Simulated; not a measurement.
# S4GeHgCu2, r2SCAN +U: a self-consistent calculation at fixed positions

Program: an electronic-structure code (development build), plane waves with its own PAW datasets. The cell matches entry 1532032 of the Crystallography Open Database, at 1.003 times its volume per atom.

## Input

Lengths are in Å, energies in eV and positions fractional. Keys for the starting density, mixing and convergence are left out.

```yaml
crystal:
  lattice:
    - [0.0, 5.492212, 0.0]
    - [5.492212, 0.0, 0.0]
    - [2.746106, 2.746106, -5.275868]
  atoms:
    - { symbol: S, position: [0.4, 0.4, 0.7358] }
    - { symbol: S, position: [0.6, 0.1358, 0.2642] }
    - { symbol: S, position: [0.8642, 0.8642, 0.7358] }
    - { symbol: S, position: [0.1358, 0.6, 0.2642] }
    - { symbol: Ge, position: [0.5, 0.5, 0.0] }
    - { symbol: Hg, position: [0.0, 0.0, 0.0] }
    - { symbol: Cu, position: [0.75, 0.25, 0.5] }
    - { symbol: Cu, position: [0.25, 0.75, 0.5] }
kpoints:
  mp_grid: { grid: [4, 4, 4], shift: [0.0, 0.0, 0.5] }
magnetization:
  spin_polarized: true
scf:
  occupations: { method: fermi_dirac, width: 0.0248 }
hamiltonian:
  pseudopotentials: { kind: paw }
  xc: r2scan
  hubbard:
    projectors: all-electron-ortho-atomic
    sites:
      - { species: Cu, l: d, u_eff: 4.81 }
      - { species: S, l: p, u_eff: 0.0 }
    v: [{ species: [Cu, S], l: [d, p], v: 0.66, r_cut: 2.772 }]
basis:
  ecutwfc: 500
```

## Result

- Free energy: -35018.6726 eV per cell, -4377.3341 eV per atom (its zero depends on the PAW datasets)
- Energy extrapolated to zero smearing: -35018.6726 eV per cell
- Valence electrons: 96
- k-points at the start of the run: 11
- Spin: collinear, with every site's spin moment under 0.01 μB

Electrons near each atom are the smooth valence density's integral over a sphere (radii in Å: S 1.32, Ge 1.40, Hg 1.40, Cu 1.40). The spheres may overlap, only waves up to 11 Å⁻¹ are summed, and the values aren't ionic charges.

| Atom | Electrons |
|---|---|
| S 1 | 5.45 |
| S 2 | 5.45 |
| S 3 | 5.45 |
| S 4 | 5.45 |
| Ge 5 | 13.23 |
| Hg 6 | 18.71 |
| Cu 7 | 18.82 |
| Cu 8 | 18.82 |

Long-wave Fourier components of the smooth valence density, as its integral over the cell times exp(-iG·r), in electrons:

| h k l | d, Å | Re | Im |
|---|---|---|---|
| 0 0 1 | 5.276 | -7.31 | 0.00 |
| 0 1 0 | 4.872 | 3.37 | 0.00 |
| 0 1 1 | 4.872 | 3.37 | 0.00 |
| 1 0 0 | 4.872 | 3.37 | 0.00 |
| 1 0 1 | 4.872 | 3.37 | 0.00 |
| 1 1 1 | 3.884 | -6.45 | 0.00 |
| 1 -1 0 | 3.884 | -6.45 | 0.00 |
| 1 1 0 | 3.128 | 52.5 | 11.0 |
| 1 1 2 | 3.128 | 52.5 | -11.0 |
| 1 -1 1 | 3.128 | 52.5 | 11.0 |
| 1 -1 -1 | 3.128 | 52.5 | -11.0 |
| 0 1 2 | 2.962 | 3.86 | 0.00 |
| 0 1 -1 | 2.962 | 3.86 | 0.00 |
| 1 0 2 | 2.962 | 3.86 | 0.00 |

This state isn't known to be the ground state.
